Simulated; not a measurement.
# As2Zn2Li2, r2SCAN: a self-consistent calculation at fixed positions

Program: an electronic-structure code (development build), plane waves with its own PAW datasets. The cell is a known structure type with other elements put in, at an estimated volume. It was generated, and needn't be a real material.

## Input

Lengths are in Å, energies in eV and positions fractional. Keys for the starting density, mixing and convergence are left out.

```yaml
crystal:
  lattice:
    - [3.859479, 0.0, 0.0]
    - [0.0, 3.859479, 0.0]
    - [0.0, 0.0, 6.46876]
  atoms:
    - { symbol: As, position: [0.25, 0.25, 0.23626] }
    - { symbol: As, position: [0.75, 0.75, 0.76374] }
    - { symbol: Zn, position: [0.75, 0.25, 0.0] }
    - { symbol: Zn, position: [0.25, 0.75, 0.0] }
    - { symbol: Li, position: [0.25, 0.25, 0.655] }
    - { symbol: Li, position: [0.75, 0.75, 0.345] }
kpoints:
  mp_grid: { grid: [5, 5, 3], shift: [0.0, 0.0, 0.0] }
magnetization:
  spin_polarized: false
scf:
  occupations: { method: gaussian, width: 0.0405 }
  lower_state_search: "off"
hamiltonian:
  pseudopotentials: { kind: paw }
  xc: r2scan
basis:
  ecutwfc: 500
```

## Result

- Free energy: -16793.7621 eV per cell, -2798.9603 eV per atom (its zero depends on the PAW datasets)
- Energy extrapolated to zero smearing: -16793.7621 eV per cell
- Valence electrons: 60
- k-points at the start of the run: 12
- Spin: not polarised

Electrons near each atom are the smooth valence density's integral over a sphere (radii in Å: As 1.40, Zn 1.40, Li 1.40). The spheres may overlap, only waves up to 11 Å⁻¹ are summed, and the values aren't ionic charges.

| Atom | Electrons |
|---|---|
| As 1 | 14.37 |
| As 2 | 14.37 |
| Zn 3 | 11.64 |
| Zn 4 | 11.64 |
| Li 5 | 2.63 |
| Li 6 | 2.63 |

Long-wave Fourier components of the smooth valence density, as the integral over the cell of the density times exp(-iG·r), in electrons:

| h k l | d, Å | Re | Im |
|---|---|---|---|
| 0 0 1 | 6.469 | 21.3 | 0.00 |
| 0 1 1 | 3.314 | -18.4 | 0.00 |
| 0 1 -1 | 3.314 | 18.4 | 0.00 |
| 1 0 1 | 3.314 | -18.4 | 0.00 |
| 1 0 -1 | 3.314 | 18.4 | 0.00 |
| 0 0 2 | 3.234 | -4.84 | 0.00 |
| 1 1 0 | 2.729 | -6.37 | 0.00 |
| 1 -1 0 | 2.729 | 6.37 | 0.00 |
| 1 1 1 | 2.514 | 15.5 | 0.00 |
| 1 1 -1 | 2.514 | 15.5 | 0.00 |
| 1 -1 1 | 2.514 | -15.5 | 0.00 |
| 1 -1 -1 | 2.514 | -15.5 | 0.00 |
| 0 1 2 | 2.479 | -6.08 | 0.00 |
| 0 1 -2 | 2.479 | 6.08 | 0.00 |

This state isn't known to be the ground state.
